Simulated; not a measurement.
# Br8Ta2, HSE06: a self-consistent calculation at fixed positions

Program: an electronic-structure code (development build), plane waves with its own PAW datasets. The cell is a known structure type with other elements put in, then strained and with its atoms displaced. It was generated, and needn't be a real material.

## Input

Lengths are in Å, energies in eV and positions fractional. Keys for the starting density, mixing and convergence are left out.

```yaml
crystal:
  lattice:
    - [0.080427, 7.167757, -0.017913]
    - [5.94189, -3.513257, 0.108988]
    - [-0.614394, 3.593482, -6.200519]
  atoms:
    - { symbol: Br, position: [0.190107, 0.21862, 0.845087] }
    - { symbol: Br, position: [0.806007, 0.785902, 0.167274] }
    - { symbol: Br, position: [0.287511, 0.760577, 0.193076] }
    - { symbol: Br, position: [0.717422, 0.243866, 0.808657] }
    - { symbol: Br, position: [0.278207, 0.738214, 0.698776] }
    - { symbol: Br, position: [0.241574, 0.256258, 0.291658] }
    - { symbol: Br, position: [0.72979, 0.259149, 0.301367] }
    - { symbol: Br, position: [0.778971, 0.746561, 0.697457] }
    - { symbol: Ta, position: [0.282281, 0.002882, 0.988561] }
    - { symbol: Ta, position: [0.730293, 0.000782, 0.998009] }
kpoints:
  mp_grid: { grid: [2, 2, 2], shift: [0, 0, 0] }
magnetization:
  spin_polarized: false
scf:
  occupations: { method: fermi_dirac, width: 0.0376 }
hamiltonian:
  pseudopotentials: { kind: paw }
  xc: hse06
basis:
  ecutwfc: 420
```

## Result

The hybrid ran on the mesh above. Its free energy and density were then corrected to a 3×3×3 mesh, by adding the change that a PBE run showed between the two meshes.

- Free energy: -42153.6415 eV per cell, -4215.3642 eV per atom (its zero depends on the PAW datasets)
- Valence electrons: 82
- k-points at the start of the run: 8
- Spin: not polarised

Electrons near each atom are the smooth valence density's integral over a sphere (radii in Å: Br 1.40, Ta 1.40). The spheres may overlap, only waves up to 11 Å⁻¹ are summed, and the values aren't ionic charges.

| Atom | Electrons |
|---|---|
| Br 1 | 6.24 |
| Br 2 | 6.20 |
| Br 3 | 6.20 |
| Br 4 | 6.23 |
| Br 5 | 6.31 |
| Br 6 | 6.30 |
| Br 7 | 6.28 |
| Br 8 | 6.30 |
| Ta 9 | 11.46 |
| Ta 10 | 11.42 |

Long-wave Fourier components of the smooth valence density, as its integral over the cell times exp(-iG·r), in electrons:

| h k l | d, Å | Re | Im |
|---|---|---|---|
| 0 0 1 | 6.180 | 24.5 | 0.48 |
| 0 1 0 | 5.937 | 23.0 | -0.29 |
| 1 0 0 | 5.677 | -2.26 | 0.19 |
| 1 -1 1 | 5.601 | -0.92 | -0.08 |
| 1 0 1 | 5.416 | -2.74 | -0.02 |
| 1 -1 0 | 5.311 | -2.94 | 0.13 |
| 0 1 -1 | 4.569 | 21.3 | -1.38 |
| 0 1 1 | 4.042 | 16.9 | -0.28 |
| 2 -1 1 | 3.583 | -14.6 | 1.29 |
| 1 0 -1 | 3.528 | -1.14 | -0.54 |
| 1 -1 2 | 3.521 | 0.55 | -0.28 |
| 1 1 0 | 3.464 | -1.72 | 0.34 |
| 1 -2 1 | 3.402 | -0.80 | 0.19 |
| 1 0 2 | 3.342 | -0.31 | -0.20 |

This state isn't known to be the ground state.
